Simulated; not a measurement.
# O3CoNd, PBEsol: a self-consistent calculation at fixed positions

Program: an electronic-structure code (development build), plane waves with its own PAW datasets. The cell is strained, with displaced atoms. It was generated, and needn't be a real material.

## Input

Lengths are in Å, energies in eV and positions fractional. Keys for the starting density, mixing and convergence are left out.

```yaml
crystal:
  lattice:
    - [3.630345, 0.013406, -0.017668]
    - [0.013406, 3.906134, -0.001684]
    - [-0.017668, -0.001684, 3.831688]
  atoms:
    - { symbol: O, position: [0.495934, 0.506628, 0.008007] }
    - { symbol: O, position: [0.99487, 0.498642, 0.496204] }
    - { symbol: O, position: [0.495839, 0.008199, 0.492226] }
    - { symbol: Co, position: [0.506245, 0.500215, 0.507773], spin: 3.0 }
    - { symbol: Nd, position: [0.005559, 0.990663, 0.005643], spin: -3.0 }
kpoints:
  mp_grid: { grid: [5, 5, 5], shift: [0.5, 0.5, 0.5] }
magnetization:
  spin_polarized: true
  magnetic_field: 95.99
scf:
  occupations: { method: methfessel_paxton, width: 0.0134 }
hamiltonian:
  pseudopotentials: { kind: paw }
  xc: pbesol
basis:
  ecutwfc: 420
```

## Result

- Free energy: -14014.2107 eV per cell, -2802.8421 eV per atom (its zero depends on the PAW datasets)
- Energy extrapolated to zero smearing: -14014.2107 eV per cell
- Valence electrons: 49
- k-points at the start of the run: 63
- Spin: collinear
- Total spin moment of the cell: about 1.3 μB

Electrons near each atom are the smooth valence density's integral over a sphere (radii in Å: O 0.95, Co 1.39, Nd 1.40). The spheres may overlap, only waves up to 11 Å⁻¹ are summed, and the values aren't ionic charges. The spin moments are the program's own, from other spheres that don't overlap.

| Atom | Electrons | Spin moment, μB |
|---|---|---|
| O 1 | 5.67 | -0.07 |
| O 2 | 5.73 | -0.15 |
| O 3 | 5.66 | -0.07 |
| Co 4 | 18.16 | -1.39 |
| Nd 5 | 11.44 | 3.02 |

Long-wave Fourier components of the smooth valence density, as its integral over the cell times exp(-iG·r), in electrons:

| h k l | d, Å | Re | Im |
|---|---|---|---|
| 0 1 0 | 3.906 | -10.4 | 0.44 |
| 0 0 1 | 3.832 | -10.4 | -0.25 |
| 1 0 0 | 3.630 | -10.4 | 0.15 |
| 0 1 -1 | 2.736 | 13.4 | 1.44 |
| 0 1 1 | 2.734 | 13.4 | 0.07 |
| 1 1 0 | 2.669 | 13.1 | -0.47 |
| 1 -1 0 | 2.650 | 13.0 | -1.10 |
| 1 0 -1 | 2.648 | 13.1 | -0.32 |
| 1 0 1 | 2.623 | 12.9 | -1.23 |
| 1 1 -1 | 2.198 | 3.84 | 0.07 |
| 1 -1 -1 | 2.186 | 3.75 | 0.16 |
| 1 1 1 | 2.182 | 3.78 | 0.95 |
| 1 -1 1 | 2.173 | 3.69 | 1.04 |
| 0 2 0 | 1.953 | 20.9 | -0.17 |

This state isn't known to be the ground state. An open f shell has many self-consistent states, and a run often ends in a higher one.
